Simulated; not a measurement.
# N6La3V2, PBE: a self-consistent calculation at fixed positions

Program: an electronic-structure code (development build), plane waves with its own PAW datasets. The cell matches entry 1533194 of the Crystallography Open Database, at 0.974 times its volume per atom.

## Input

Lengths are in Å, energies in eV and positions fractional. Keys for the starting density, mixing and convergence are left out.

```yaml
crystal:
  lattice:
    - [0.0, 3.870504, 0.0]
    - [3.870504, 0.0, 0.0]
    - [1.935252, 1.935252, -10.018213]
  atoms:
    - { symbol: "N", position: [0.9129, 0.4129, 0.1742] }
    - { symbol: "N", position: [0.4129, 0.9129, 0.1742] }
    - { symbol: "N", position: [0.0871, 0.5871, 0.8258] }
    - { symbol: "N", position: [0.5871, 0.0871, 0.8258] }
    - { symbol: La, position: [0.0, 0.0, 0.0] }
    - { symbol: V, position: [0.3977, 0.3977, 0.2046] }
    - { symbol: V, position: [0.6023, 0.6023, 0.7954] }
    - { symbol: "N", position: [0.3051, 0.3051, 0.3898] }
    - { symbol: "N", position: [0.6949, 0.6949, 0.6102] }
    - { symbol: La, position: [0.8195, 0.8195, 0.361] }
    - { symbol: La, position: [0.1805, 0.1805, 0.639] }
kpoints:
  mp_grid: { grid: [5, 5, 2], shift: [0.5, 0.5, 0.5] }
magnetization:
  spin_polarized: false
scf:
  occupations: { method: fermi_dirac }
  lower_state_search: "off"
hamiltonian:
  pseudopotentials: { kind: paw }
  xc: pbe
basis:
  ecutwfc: 420
```

## Result

- Free energy: -26893.3870 eV per cell, -2444.8534 eV per atom (its zero depends on the PAW datasets)
- Energy extrapolated to zero smearing: -26893.3406 eV per cell
- Valence electrons: 89
- k-points at the start of the run: 15
- Spin: not polarised

Electrons near each atom are the smooth valence density's integral over a sphere (radii in Å: N 1.02, La 1.40, V 1.40). The spheres may overlap, only waves up to 11 Å⁻¹ are summed, and the values aren't ionic charges.

| Atom | Electrons |
|---|---|
| N 1 | 4.92 |
| N 2 | 4.92 |
| N 3 | 4.92 |
| N 4 | 4.92 |
| La 5 | 8.32 |
| V 6 | 13.42 |
| V 7 | 13.42 |
| N 8 | 4.85 |
| N 9 | 4.85 |
| La 10 | 8.30 |
| La 11 | 8.30 |

Long-wave Fourier components of the smooth valence density, as its integral over the cell times exp(-iG·r), in electrons:

| h k l | d, Å | Re | Im |
|---|---|---|---|
| 0 0 1 | 10.018 | 5.60 | 0.00 |
| 0 0 2 | 5.009 | -22.1 | 0.00 |
| 0 1 0 | 3.800 | -7.49 | 0.00 |
| 0 1 1 | 3.800 | -7.49 | 0.00 |
| 1 0 0 | 3.800 | -7.49 | 0.00 |
| 1 0 1 | 3.800 | -7.49 | 0.00 |
| 0 1 2 | 3.349 | 8.28 | 0.00 |
| 0 1 -1 | 3.349 | 8.28 | 0.00 |
| 1 0 2 | 3.349 | 8.28 | 0.00 |
| 1 0 -1 | 3.349 | 8.28 | 0.00 |
| 0 0 3 | 3.339 | -11.5 | 0.00 |
| 0 1 3 | 2.784 | 18.5 | 0.00 |
| 0 1 -2 | 2.784 | 18.5 | 0.00 |
| 1 0 3 | 2.784 | 18.5 | 0.00 |

This state isn't known to be the ground state.
